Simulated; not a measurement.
# CdS4GaBr, PBE: a self-consistent calculation at fixed positions

Program: an electronic-structure code (development build), plane waves with its own PAW datasets. The cell is a crystal's, with a point defect. It was generated, and needn't be a real material.

## Input

Lengths are in Å, energies in eV and positions fractional. Keys for the starting density, mixing and convergence are left out.

```yaml
crystal:
  lattice:
    - [3.961734, -0.089387, -0.019796]
    - [-2.058278, 3.505919, -0.039805]
    - [-0.064345, -0.186544, 13.185456]
  atoms:
    - { symbol: Cd, position: [0.073462, 0.052972, 0.352943] }
    - { symbol: S, position: [0.376741, 0.666802, 0.110722] }
    - { symbol: Ga, position: [0.409345, 0.673153, 0.274061] }
    - { symbol: Br, position: [0.418978, 0.69363, 0.81134] }
    - { symbol: S, position: [0.959201, 0.989994, 0.544391] }
    - { symbol: S, position: [0.681715, 0.38718, 0.934217] }
    - { symbol: S, position: [0.353063, 0.667455, 0.589307] }
kpoints:
  mp_grid: { grid: [5, 5, 2], shift: [0.0, 0.5, 0.5] }
magnetization:
  spin_polarized: false
scf:
  occupations: { method: fermi_dirac }
  lower_state_search: "off"
hamiltonian:
  pseudopotentials: { kind: paw }
  xc: pbe
basis:
  ecutwfc: 420
```

## Result

- Free energy: -18424.5479 eV per cell, -2632.0783 eV per atom (its zero depends on the PAW datasets)
- Energy extrapolated to zero smearing: -18424.4489 eV per cell
- Valence electrons: 64
- k-points at the start of the run: 25
- Spin: not polarised

Electrons near each atom are the smooth valence density's integral over a sphere (radii in Å: Cd 1.40, S 1.32, Ga 1.40, Br 1.40). The spheres may overlap, only waves up to 11 Å⁻¹ are summed, and the values aren't ionic charges.

| Atom | Electrons |
|---|---|
| Cd 1 | 18.91 |
| S 2 | 5.09 |
| Ga 3 | 12.32 |
| Br 4 | 5.86 |
| S 5 | 5.31 |
| S 6 | 4.79 |
| S 7 | 5.23 |

Long-wave Fourier components of the smooth valence density, as its integral over the cell times exp(-iG·r), in electrons:

| h k l | d, Å | Re | Im |
|---|---|---|---|
| 0 0 1 | 13.181 | -11.8 | -18.7 |
| 0 0 2 | 6.590 | -9.71 | 16.5 |
| 0 0 3 | 4.394 | 12.7 | 8.92 |
| 1 -1 0 | 3.504 | 13.5 | 15.0 |
| 0 1 0 | 3.458 | 5.81 | 10.8 |
| 1 -1 1 | 3.391 | -5.58 | -13.2 |
| 1 -1 -1 | 3.382 | -18.3 | 8.24 |
| 1 0 0 | 3.370 | -0.38 | -14.4 |
| 0 1 -1 | 3.368 | -15.5 | 7.96 |
| 0 1 1 | 3.321 | -9.87 | -6.81 |
| 0 0 4 | 3.295 | -7.81 | -19.2 |
| 1 0 -1 | 3.284 | -1.41 | 10.1 |
| 1 0 1 | 3.247 | -21.2 | 1.88 |
| 1 -1 2 | 3.101 | 2.27 | 1.97 |

This state isn't known to be the ground state.
